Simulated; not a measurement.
# Se8Pd5Tl, a composed functional: a self-consistent calculation at fixed positions

Program: an electronic-structure code (development build), plane waves with its own PAW datasets. The cell is a known structure type with other elements put in, at an estimated volume. It was generated, and needn't be a real material.

## Input

Lengths are in Å, energies in eV and positions fractional. Keys for the starting density, mixing and convergence are left out.

```yaml
crystal:
  lattice:
    - [0.0, 3.666746, 0.0]
    - [9.538211, -1.833373, 0.0]
    - [2.314849, 0.0, -8.823684]
  atoms:
    - { symbol: Se, position: [0.9262, 0.8524, 0.6613] }
    - { symbol: Se, position: [0.0738, 0.1476, 0.3387] }
    - { symbol: Pd, position: [0.7954, 0.5908, 0.8336] }
    - { symbol: Pd, position: [0.2046, 0.4092, 0.1664] }
    - { symbol: Se, position: [0.6681, 0.3362, 0.007] }
    - { symbol: Se, position: [0.3319, 0.6638, 0.993] }
    - { symbol: Pd, position: [0.1571, 0.3142, 0.5181] }
    - { symbol: Pd, position: [0.8429, 0.6858, 0.4819] }
    - { symbol: Se, position: [0.585, 0.17, 0.6789] }
    - { symbol: Se, position: [0.415, 0.83, 0.3211] }
    - { symbol: Se, position: [0.2604, 0.5208, 0.6575] }
    - { symbol: Se, position: [0.7396, 0.4792, 0.3425] }
    - { symbol: Pd, position: [0.5, 0.0, 0.5] }
    - { symbol: Tl, position: [0.0, 0.0, 0.0] }
kpoints:
  mp_grid: { grid: [5, 2, 2], shift: [0.0, 0.5, 0.5] }
magnetization:
  spin_polarized: false
scf:
  occupations: { method: fermi_dirac, width: 0.0589 }
  lower_state_search: "off"
hamiltonian:
  pseudopotentials: { kind: paw }
  xc: { exchange: rpbe, correlation: pbe }
basis:
  ecutwfc: 420
```

## Result

- Free energy: -90166.0463 eV per cell, -6440.4319 eV per atom (its zero depends on the PAW datasets)
- Energy extrapolated to zero smearing: -90165.9871 eV per cell
- Valence electrons: 231
- k-points at the start of the run: 10
- Spin: not polarised

Electrons near each atom are the smooth valence density's integral over a sphere (radii in Å: Se 1.40, Pd 1.40, Tl 1.40). The spheres may overlap, only waves up to 11 Å⁻¹ are summed, and the values aren't ionic charges.

| Atom | Electrons |
|---|---|
| Se 1 | 15.01 |
| Se 2 | 15.01 |
| Pd 3 | 17.37 |
| Pd 4 | 17.37 |
| Se 5 | 14.94 |
| Se 6 | 14.94 |
| Pd 7 | 17.35 |
| Pd 8 | 17.35 |
| Se 9 | 14.96 |
| Se 10 | 14.96 |
| Se 11 | 14.96 |
| Se 12 | 14.96 |
| Pd 13 | 17.42 |
| Tl 14 | 11.11 |

Long-wave Fourier components of the smooth valence density, as its integral over the cell times exp(-iG·r), in electrons:

| h k l | d, Å | Re | Im |
|---|---|---|---|
| 0 1 0 | 9.226 | -26.1 | 0.00 |
| 0 0 1 | 8.824 | -37.3 | 0.00 |
| 0 1 1 | 7.380 | -34.1 | 0.00 |
| 0 1 -1 | 5.696 | -7.90 | 0.00 |
| 0 2 0 | 4.613 | 7.65 | 0.00 |
| 0 2 1 | 4.595 | 30.9 | 0.00 |
| 0 1 2 | 4.443 | -10.7 | 0.00 |
| 0 0 2 | 4.412 | 25.4 | 0.00 |
| 0 2 -1 | 3.719 | -19.9 | 0.00 |
| 0 2 2 | 3.690 | 15.0 | 0.00 |
| 0 1 -2 | 3.637 | 21.6 | 0.00 |
| 1 0 0 | 3.596 | 4.23 | 0.00 |
| 1 -1 0 | 3.596 | 4.23 | 0.00 |
| 1 0 1 | 3.389 | -20.7 | 0.00 |

This state isn't known to be the ground state.
